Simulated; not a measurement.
# SnF2N2H4, a composed functional: a self-consistent calculation at fixed positions

Program: an electronic-structure code (development build), plane waves with its own PAW datasets. The cell is a slab in vacuum. It was generated, and needn't be a real material.

## Input

Lengths are in Å, energies in eV and positions fractional. Keys for the starting density, mixing and convergence are left out.

```yaml
crystal:
  lattice:
    - [3.347261, 0.0, 0.0]
    - [-0.083636, 5.214817, 0.0]
    - [0.0, 0.0, 21.4537023]
  atoms:
    - { symbol: Sn, position: [0.338854, 0.182792, 0.54347557] }
    - { symbol: F, position: [0.34785, 0.887138, 0.48618597] }
    - { symbol: F, position: [0.341032, 0.489145, 0.60379799] }
    - { symbol: "N", position: [0.855331, 0.019821, 0.59716236] }
    - { symbol: "N", position: [0.846344, 0.355408, 0.49412484] }
    - { symbol: H, position: [0.842732, 0.806931, 0.59575782] }
    - { symbol: H, position: [0.848713, 0.562008, 0.4882648] }
    - { symbol: H, position: [0.330061, 0.800199, 0.39620201] }
    - { symbol: H, position: [0.843726, 0.306024, 0.44233319] }
kpoints:
  mp_grid: { grid: [5, 4, 1], shift: [0.5, 0.0, 0.0] }
magnetization:
  spin_polarized: false
scf:
  occupations: { method: fermi_dirac, width: 0.0337 }
  lower_state_search: "off"
hamiltonian:
  pseudopotentials: { kind: paw }
  xc: { exchange: rpbe, correlation: vwn5 }
efield:
  axis: 3
  dipole_correction: true
basis:
  ecutwfc: 420
```

## Result

- Free energy: -8576.7317 eV per cell, -952.9702 eV per atom (its zero depends on the PAW datasets)
- Energy extrapolated to zero smearing: -8576.7139 eV per cell
- Valence electrons: 42
- k-points at the start of the run: 11
- Spin: not polarised

Electrons near each atom are the smooth valence density's integral over a sphere (radii in Å: Sn 1.40, F 0.96, N 1.02, H 0.66). The spheres may overlap, only waves up to 11 Å⁻¹ are summed, and the values aren't ionic charges.

| Atom | Electrons |
|---|---|
| Sn 1 | 12.52 |
| F 2 | 6.70 |
| F 3 | 6.69 |
| N 4 | 4.79 |
| N 5 | 5.17 |
| H 6 | 0.80 |
| H 7 | 0.84 |
| H 8 | 0.43 |
| H 9 | 0.78 |

Long-wave Fourier components of the smooth valence density, as its integral over the cell times exp(-iG·r), in electrons:

| h k l | d, Å | Re | Im |
|---|---|---|---|
| 0 0 1 | 21.454 | -38.2 | 9.60 |
| 0 0 2 | 10.727 | 28.5 | -15.8 |
| 0 0 3 | 7.151 | -16.4 | 16.5 |
| 0 0 4 | 5.363 | 6.23 | -12.3 |
| 0 1 0 | 5.215 | 4.10 | -9.30 |
| 0 1 1 | 5.067 | -0.95 | 8.40 |
| 0 1 -1 | 5.067 | -7.75 | 9.36 |
| 0 1 2 | 4.690 | -1.23 | -7.32 |
| 0 1 -2 | 4.690 | 11.1 | -8.04 |
| 0 0 5 | 4.291 | -0.61 | 5.35 |
| 0 1 3 | 4.213 | 2.54 | 6.41 |
| 0 1 -3 | 4.213 | -13.1 | 5.22 |
| 0 1 4 | 3.739 | -3.46 | -5.66 |
| 0 1 -4 | 3.739 | 13.3 | -1.40 |

This state isn't known to be the ground state.
